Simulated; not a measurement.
# Co2F6, PBE +U: a self-consistent calculation at fixed positions

Program: an electronic-structure code (development build), plane waves with its own PAW datasets. The cell is a known structure type with other elements put in, at an estimated volume. It was generated, and needn't be a real material.

## Input

Lengths are in Å, energies in eV and positions fractional. Keys for the starting density, mixing and convergence are left out.

```yaml
crystal:
  lattice:
    - [5.08656, 0.0, 0.0]
    - [-2.54328, 1.468364, 4.424696]
    - [2.54328, -4.405093, 0.0]
  atoms:
    - { symbol: Co, position: [0.0, 0.0, 0.0] }
    - { symbol: Co, position: [0.5, 0.5, 0.5] }
    - { symbol: F, position: [0.144, 0.25, 0.75] }
    - { symbol: F, position: [0.75, 0.25, 0.356] }
    - { symbol: F, position: [0.356, 0.25, 0.144] }
    - { symbol: F, position: [0.856, 0.75, 0.25] }
    - { symbol: F, position: [0.25, 0.75, 0.644] }
    - { symbol: F, position: [0.644, 0.75, 0.856] }
kpoints:
  mp_grid: { grid: [4, 4, 4], shift: [0.0, 0.5, 0.0] }
magnetization:
  spin_polarized: false
scf:
  occupations: { method: gaussian, width: 0.01 }
  lower_state_search: "off"
hamiltonian:
  pseudopotentials: { kind: paw }
  xc: pbe
  hubbard:
    projectors: all-electron-ortho-atomic
    sites: [{ species: Co, l: d, u_eff: 3.12 }]
basis:
  ecutwfc: 420
```

## Result

- Free energy: -15096.3644 eV per cell, -1887.0455 eV per atom (its zero depends on the PAW datasets)
- Energy extrapolated to zero smearing: -15096.3644 eV per cell
- Valence electrons: 76
- k-points at the start of the run: 10
- Spin: not polarised

Electrons near each atom are the smooth valence density's integral over a sphere (radii in Å: Co 1.39, F 0.96). The spheres may overlap, only waves up to 11 Å⁻¹ are summed, and the values aren't ionic charges.

| Atom | Electrons |
|---|---|
| Co 1 | 17.18 |
| Co 2 | 17.18 |
| F 3 | 6.68 |
| F 4 | 6.68 |
| F 5 | 6.68 |
| F 6 | 6.68 |
| F 7 | 6.68 |
| F 8 | 6.68 |

Eigenvalues of the Hubbard occupation matrices (for one spin):

- Co 1 3d: 0.28 0.28 0.99 0.99 1.00
- Co 2 3d: 0.28 0.28 0.99 0.99 1.00

Long-wave Fourier components of the smooth valence density, as its integral over the cell times exp(-iG·r), in electrons:

| h k l | d, Å | Re | Im |
|---|---|---|---|
| 1 0 1 | 3.670 | 33.4 | 0.00 |
| 1 -1 0 | 3.670 | 33.4 | 0.00 |
| 0 1 -1 | 3.670 | 33.4 | 0.00 |
| 0 1 1 | 2.651 | 17.2 | 0.00 |
| 1 1 0 | 2.651 | 17.2 | 0.00 |
| 1 -2 1 | 2.651 | 17.2 | 0.00 |
| 1 0 -1 | 2.543 | 9.43 | 0.00 |
| 1 -1 2 | 2.543 | 9.43 | 0.00 |
| 2 -1 1 | 2.543 | 9.43 | 0.00 |
| 0 2 0 | 2.212 | -5.60 | 0.00 |
| 1 0 2 | 2.205 | -19.3 | 0.00 |
| 1 1 -1 | 2.205 | -19.3 | 0.00 |
| 1 -1 -1 | 2.205 | 19.3 | 0.00 |
| 2 0 1 | 2.205 | 19.3 | 0.00 |

This state isn't known to be the ground state.
